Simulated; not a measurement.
# F6NTl2Mo, PBE: a self-consistent calculation at fixed positions

Program: an electronic-structure code (development build), plane waves with its own PAW datasets. The cell is a known structure type with other elements put in, at an estimated volume. It was generated, and needn't be a real material.

## Input

Lengths are in Å, energies in eV and positions fractional. Keys for the starting density, mixing and convergence are left out.

```yaml
crystal:
  lattice:
    - [0.0, 4.227054, 4.227054]
    - [4.227054, 0.0, 4.227054]
    - [4.227054, 4.227054, 0.0]
  atoms:
    - { symbol: F, position: [0.773, 0.227, 0.227], spin: 0.0 }
    - { symbol: F, position: [0.227, 0.773, 0.227], spin: 0.0 }
    - { symbol: F, position: [0.227, 0.773, 0.773], spin: 0.0 }
    - { symbol: F, position: [0.773, 0.227, 0.773], spin: 0.0 }
    - { symbol: F, position: [0.227, 0.227, 0.773], spin: 0.0 }
    - { symbol: F, position: [0.773, 0.773, 0.227], spin: 0.0 }
    - { symbol: "N", position: [0.5, 0.5, 0.5], spin: 0.0 }
    - { symbol: Tl, position: [0.25, 0.25, 0.25], spin: 0.0 }
    - { symbol: Tl, position: [0.75, 0.75, 0.75], spin: 0.0 }
    - { symbol: Mo, position: [0.0, 0.0, 0.0], spin: 2.0 }
kpoints:
  mp_grid: { grid: [4, 4, 4], shift: [0.0, 0.0, 0.0] }
magnetization:
  spin_polarized: true
  magnetic_field: 12.95
scf:
  occupations: { method: fermi_dirac }
hamiltonian:
  pseudopotentials: { kind: paw }
  xc: pbe
basis:
  ecutwfc: 420
```

## Result

- Free energy: -33074.8108 eV per cell, -3307.4811 eV per atom (its zero depends on the PAW datasets)
- Energy extrapolated to zero smearing: -33074.7202 eV per cell
- Valence electrons: 87
- k-points at the start of the run: 8
- Spin: collinear
- Total spin moment of the cell: about 1.0 μB

Electrons near each atom are the smooth valence density's integral over a sphere (radii in Å: F 0.96, N 1.02, Tl 1.40, Mo 1.40). The spheres may overlap, only waves up to 11 Å⁻¹ are summed, and the values aren't ionic charges. The spin moments are the program's own, from other spheres that don't overlap.

| Atom | Electrons | Spin moment, μB |
|---|---|---|
| F 1 | 6.73 | -0.01 |
| F 2 | 6.73 | -0.01 |
| F 3 | 6.73 | -0.01 |
| F 4 | 6.73 | -0.01 |
| F 5 | 6.73 | -0.01 |
| F 6 | 6.73 | -0.01 |
| N 7 | 4.15 | 2.33 |
| Tl 8 | 11.10 | 0.00 |
| Tl 9 | 11.10 | 0.00 |
| Mo 10 | 13.65 | -0.97 |

Long-wave Fourier components of the smooth valence density, as its integral over the cell times exp(-iG·r), in electrons:

| h k l | d, Å | Re | Im |
|---|---|---|---|
| 0 0 1 | 4.881 | 11.9 | 0.00 |
| 0 1 0 | 4.881 | 11.9 | 0.00 |
| 1 0 0 | 4.881 | 11.9 | 0.00 |
| 1 1 1 | 4.881 | 11.9 | 0.00 |
| 0 1 1 | 4.227 | 8.63 | 0.00 |
| 1 0 1 | 4.227 | 8.63 | 0.00 |
| 1 1 0 | 4.227 | 8.63 | 0.00 |
| 0 1 -1 | 2.989 | 14.6 | 0.00 |
| 1 0 -1 | 2.989 | 14.6 | 0.00 |
| 1 1 2 | 2.989 | 14.6 | 0.00 |
| 1 2 1 | 2.989 | 14.6 | 0.00 |
| 1 -1 0 | 2.989 | 14.6 | 0.00 |
| 2 1 1 | 2.989 | 14.6 | 0.00 |
| 0 1 2 | 2.549 | 2.31 | 0.00 |

This state isn't known to be the ground state.
